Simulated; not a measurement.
# Pb4F4Br2, PBE: a self-consistent calculation at fixed positions

Program: an electronic-structure code (development build), plane waves with its own PAW datasets. The cell is a known structure type with other elements put in, then strained and with its atoms displaced. It was generated, and needn't be a real material.

## Input

Lengths are in Å, energies in eV and positions fractional. Keys for the starting density, mixing and convergence are left out.

```yaml
crystal:
  lattice:
    - [-5.840415, 0.014026, 0.165736]
    - [0.014038, -5.620684, -0.037934]
    - [-0.188638, 2.851877, 6.511996]
  atoms:
    - { symbol: Pb, position: [0.782975, 0.879268, 0.273638] }
    - { symbol: Pb, position: [0.22543, 0.384008, 0.28716] }
    - { symbol: Pb, position: [0.80609, 0.586825, 0.712449] }
    - { symbol: Pb, position: [0.215812, 0.08573, 0.694525] }
    - { symbol: F, position: [0.975487, 0.304017, 0.54724] }
    - { symbol: F, position: [0.012263, 0.708266, 0.478382] }
    - { symbol: F, position: [0.460695, 0.228535, 0.489014] }
    - { symbol: F, position: [0.482438, 0.770862, 0.498281] }
    - { symbol: Br, position: [0.775249, 0.258866, 0.006565] }
    - { symbol: Br, position: [0.259903, 0.742284, 0.992482] }
kpoints:
  mp_grid: { grid: [3, 4, 3], shift: [0.5, 0.5, 0.0] }
magnetization:
  spin_polarized: false
scf:
  occupations: { method: fermi_dirac }
  lower_state_search: "off"
hamiltonian:
  pseudopotentials: { kind: paw }
  xc: pbe
basis:
  ecutwfc: 420
```

## Result

- Free energy: -56425.8748 eV per cell, -5642.5875 eV per atom (its zero depends on the PAW datasets)
- Energy extrapolated to zero smearing: -56425.8118 eV per cell
- Valence electrons: 98
- k-points at the start of the run: 18
- Spin: not polarised

Electrons near each atom are the smooth valence density's integral over a sphere (radii in Å: Pb 1.40, F 0.96, Br 1.40). The spheres may overlap, only waves up to 11 Å⁻¹ are summed, and the values aren't ionic charges.

| Atom | Electrons |
|---|---|
| Pb 1 | 11.84 |
| Pb 2 | 11.92 |
| Pb 3 | 12.38 |
| Pb 4 | 11.90 |
| F 5 | 6.90 |
| F 6 | 6.76 |
| F 7 | 6.67 |
| F 8 | 6.68 |
| Br 9 | 6.05 |
| Br 10 | 6.04 |

Long-wave Fourier components of the smooth valence density, as its integral over the cell times exp(-iG·r), in electrons:

| h k l | d, Å | Re | Im |
|---|---|---|---|
| 0 0 1 | 6.485 | -25.8 | -0.05 |
| 1 0 0 | 5.833 | 11.0 | -2.41 |
| 0 1 -1 | 5.181 | -0.74 | 1.45 |
| 0 1 0 | 5.133 | -2.73 | 0.54 |
| 1 0 1 | 4.464 | -1.35 | 6.96 |
| 1 0 -1 | 4.221 | -1.36 | 0.53 |
| 1 -1 1 | 3.926 | 17.7 | -1.89 |
| 1 1 0 | 3.889 | -18.6 | -2.21 |
| 1 1 -1 | 3.824 | -12.3 | -0.80 |
| 1 -1 0 | 3.819 | 7.08 | -2.36 |
| 0 1 -2 | 3.448 | 3.22 | 1.40 |
| 0 1 1 | 3.405 | 2.80 | -0.01 |
| 0 0 2 | 3.242 | -0.22 | -3.46 |
| 1 -1 2 | 3.032 | -31.5 | 1.26 |

This state isn't known to be the ground state.
